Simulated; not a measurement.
# Mn3As3Rh3, a composed functional +U: a self-consistent calculation at fixed positions

Program: an electronic-structure code (development build), plane waves with its own PAW datasets. The cell is a crystal's, with a point defect. It was generated, and needn't be a real material.

## Input

Lengths are in Å, energies in eV and positions fractional. Keys for the starting density, mixing and convergence are left out.

```yaml
crystal:
  lattice:
    - [6.371675, 0.000965, 0.018844]
    - [-3.185002, 5.563409, 0.015734]
    - [0.010797, 0.016644, 3.630947]
  atoms:
    - { symbol: Mn, position: [0.595896, 0.022442, 0.52064] }
    - { symbol: As, position: [0.426598, 0.440971, 0.493507] }
    - { symbol: Mn, position: [0.029191, 0.611088, 0.491644] }
    - { symbol: Rh, position: [0.257452, 0.017092, 0.012855] }
    - { symbol: Rh, position: [0.748299, 0.761512, 0.984523] }
    - { symbol: Rh, position: [0.996956, 0.247769, 0.962528] }
    - { symbol: Mn, position: [0.980813, 0.969362, 0.463064] }
    - { symbol: As, position: [0.334145, 0.665818, 0.982961] }
    - { symbol: As, position: [0.637604, 0.317607, 0.023368] }
kpoints:
  mp_grid: { grid: [3, 3, 5], shift: [0.5, 0.5, 0.5] }
magnetization:
  spin_polarized: false
scf:
  occupations: { method: fermi_dirac }
  lower_state_search: "off"
hamiltonian:
  pseudopotentials: { kind: paw }
  xc: { exchange: pbe, correlation: lyp }
  hubbard:
    projectors: atomic
    sites:
      - { species: Mn, l: d, u_eff: 1.22 }
      - { species: Rh, l: d, u_eff: 2.22 }
basis:
  ecutwfc: 420
```

## Result

- Free energy: -45454.1390 eV per cell, -5050.4599 eV per atom (its zero depends on the PAW datasets)
- Energy extrapolated to zero smearing: -45453.9163 eV per cell
- Valence electrons: 141
- k-points at the start of the run: 23
- Spin: not polarised

Electrons near each atom are the smooth valence density's integral over a sphere (radii in Å: Mn 1.40, As 1.40, Rh 1.40). The spheres may overlap, only waves up to 11 Å⁻¹ are summed, and the values aren't ionic charges.

| Atom | Electrons |
|---|---|
| Mn 1 | 14.48 |
| As 2 | 14.14 |
| Mn 3 | 14.41 |
| Rh 4 | 16.73 |
| Rh 5 | 16.71 |
| Rh 6 | 16.51 |
| Mn 7 | 15.26 |
| As 8 | 14.57 |
| As 9 | 14.62 |

Eigenvalues of the Hubbard occupation matrices (for one spin):

- Mn 1 3d: 0.56 0.58 0.61 0.73 0.76
- Mn 3 3d: 0.55 0.60 0.62 0.71 0.75
- Rh 4 4d: 0.86 0.87 0.90 0.91 0.92
- Rh 5 4d: 0.86 0.87 0.88 0.91 0.92
- Rh 6 4d: 0.86 0.87 0.90 0.91 0.92
- Mn 7 3d: 0.59 0.62 0.64 0.66 0.69

Long-wave Fourier components of the smooth valence density, as the integral over the cell of the density times exp(-iG·r), in electrons:

| h k l | d, Å | Re | Im |
|---|---|---|---|
| 0 1 0 | 5.564 | 7.87 | 2.24 |
| 1 0 0 | 5.530 | 2.48 | -0.14 |
| 1 -1 0 | 5.529 | 6.23 | 0.41 |
| 0 0 1 | 3.631 | 13.3 | 0.42 |
| 1 1 0 | 3.206 | 10.3 | 7.92 |
| 1 -2 0 | 3.205 | 7.12 | -9.02 |
| 2 -1 0 | 3.186 | 4.78 | 7.12 |
| 0 1 1 | 3.053 | -0.46 | -5.92 |
| 1 0 1 | 3.049 | -5.19 | -2.34 |
| 1 -1 1 | 3.036 | -6.42 | -1.77 |
| 1 -1 -1 | 3.034 | 7.21 | 3.21 |
| 0 1 -1 | 3.028 | -0.41 | -4.08 |
| 1 0 -1 | 3.022 | -3.81 | -0.90 |
| 0 2 0 | 2.782 | 6.20 | -4.58 |

This state isn't known to be the ground state. Spin polarisation was switched off, and a magnetic state may lie much lower.
